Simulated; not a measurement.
# KF, r2SCAN: a self-consistent calculation at fixed positions

Program: an electronic-structure code (development build), plane waves with its own PAW datasets. The cell is a known structure type with other elements put in, at an estimated volume, with no exact symmetry. It was generated, and needn't be a real material.

## Input

Lengths are in Å, energies in eV and positions fractional. Keys for the starting density, mixing and convergence are left out.

```yaml
crystal:
  lattice:
    - [0.01012154, 2.65490066, 2.75203651]
    - [2.73859899, -0.01039444, 2.77255249]
    - [2.75044724, 2.6872649, -0.0222427]
  atoms:
    - { symbol: K, position: [0.998738, 0.015478, 0.966133] }
    - { symbol: F, position: [0.507475, 0.475761, 0.536141] }
kpoints:
  mp_grid: { grid: [6, 6, 6], shift: [0.5, 0.5, 0.5] }
magnetization:
  spin_polarized: false
scf:
  occupations: { method: fermi_dirac }
  lower_state_search: "off"
hamiltonian:
  pseudopotentials: { kind: paw }
  xc: r2scan
basis:
  ecutwfc: 500
```

## Result

- Free energy: -2355.1173 eV per cell, -1177.5587 eV per atom (its zero depends on the PAW datasets)
- Energy extrapolated to zero smearing: -2355.1173 eV per cell
- Valence electrons: 16
- k-points at the start of the run: 108
- Spin: not polarised

Electrons near each atom are the smooth valence density's integral over a sphere (radii in Å: K 1.40, F 0.96). The spheres may overlap, only waves up to 11 Å⁻¹ are summed, and the values aren't ionic charges.

| Atom | Electrons |
|---|---|
| K 1 | 7.85 |
| F 2 | 6.71 |

Long-wave Fourier components of the smooth valence density, as its integral over the cell times exp(-iG·r), in electrons:

| h k l | d, Å | Re | Im |
|---|---|---|---|
| 0 0 1 | 3.177 | -0.42 | 2.42 |
| 0 1 0 | 3.158 | -0.42 | -1.39 |
| 1 1 1 | 3.142 | -0.47 | 1.34 |
| 1 0 0 | 3.126 | -0.47 | 0.31 |
| 1 1 0 | 2.773 | 10.0 | 0.15 |
| 0 1 1 | 2.739 | 9.92 | 0.14 |
| 1 0 1 | 2.676 | 9.46 | -0.44 |
| 1 0 -1 | 1.949 | 6.53 | 0.13 |
| 1 2 1 | 1.948 | 6.65 | 0.19 |
| 0 1 -1 | 1.941 | 6.20 | 0.59 |
| 1 1 2 | 1.922 | 6.13 | -0.41 |
| 2 1 1 | 1.911 | 6.37 | -0.29 |
| 1 -1 0 | 1.907 | 6.33 | -0.47 |
| 1 1 -1 | 1.674 | -1.11 | -1.60 |

This state isn't known to be the ground state.
